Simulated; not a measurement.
# Hf2Br8, r2SCAN: a self-consistent calculation at fixed positions

Program: an electronic-structure code (development build), plane waves with its own PAW datasets. The cell is a slab in vacuum. It was generated, and needn't be a real material.

## Input

Lengths are in Å, energies in eV and positions fractional. Keys for the starting density, mixing and convergence are left out.

```yaml
crystal:
  lattice:
    - [10.080367, 0.0, 0.0]
    - [-1.326868, 6.472344, 0.0]
    - [0.0, 0.0, 15.007567]
  atoms:
    - { symbol: Hf, position: [0.208731, 0.563556, 0.107013] }
    - { symbol: Hf, position: [0.607345, 0.534137, 0.045497] }
    - { symbol: Br, position: [0.29367, 0.431663, 0.272041] }
    - { symbol: Br, position: [0.478857, 0.783153, 0.106338] }
    - { symbol: Br, position: [0.151269, 0.835332, 0.206815] }
    - { symbol: Br, position: [0.338481, 0.291764, 0.042995] }
    - { symbol: Br, position: [0.002559, 0.298529, 0.109826] }
    - { symbol: Br, position: [0.787282, 0.904211, 0.286049] }
    - { symbol: Br, position: [0.830081, 0.780889, 0.033644] }
    - { symbol: Br, position: [0.645622, 0.350534, 0.174165] }
kpoints:
  mp_grid: { grid: [2, 3, 1], shift: [0.5, 0.0, 0.0] }
magnetization:
  spin_polarized: false
scf:
  occupations: { method: fermi_dirac }
  lower_state_search: "off"
hamiltonian:
  pseudopotentials: { kind: paw }
  xc: r2scan
basis:
  ecutwfc: 500
```

## Result

- Free energy: -53817.9164 eV per cell, -5381.7916 eV per atom (its zero depends on the PAW datasets)
- Energy extrapolated to zero smearing: -53817.8166 eV per cell
- Valence electrons: 108
- k-points at the start of the run: 3
- Spin: not polarised

Electrons near each atom are the smooth valence density's integral over a sphere (radii in Å: Hf 1.40, Br 1.40). The spheres may overlap, only waves up to 11 Å⁻¹ are summed, and the values aren't ionic charges.

| Atom | Electrons |
|---|---|
| Hf 1 | 23.83 |
| Hf 2 | 23.97 |
| Br 3 | 6.01 |
| Br 4 | 6.18 |
| Br 5 | 6.08 |
| Br 6 | 6.15 |
| Br 7 | 6.13 |
| Br 8 | 5.94 |
| Br 9 | 6.10 |
| Br 10 | 6.13 |

Long-wave Fourier components of the smooth valence density, as its integral over the cell times exp(-iG·r), in electrons:

| h k l | d, Å | Re | Im |
|---|---|---|---|
| 0 0 1 | 15.008 | 69.8 | -60.9 |
| 1 0 0 | 9.875 | -13.3 | -9.09 |
| 1 0 1 | 8.249 | -25.8 | -2.25 |
| 1 0 -1 | 8.249 | -2.73 | -5.62 |
| 0 0 2 | 7.504 | 18.2 | -57.3 |
| 0 1 0 | 6.472 | -45.7 | 15.4 |
| 1 -1 0 | 5.993 | 18.1 | 13.1 |
| 1 0 2 | 5.975 | -29.2 | 14.5 |
| 1 0 -2 | 5.975 | 0.28 | 3.34 |
| 0 1 1 | 5.943 | -31.4 | 31.2 |
| 0 1 -1 | 5.943 | -47.6 | -10.0 |
| 1 -1 1 | 5.566 | 25.9 | 2.40 |
| 1 -1 -1 | 5.566 | 1.13 | 5.75 |
| 0 0 3 | 5.003 | 4.32 | -39.1 |

This state isn't known to be the ground state.
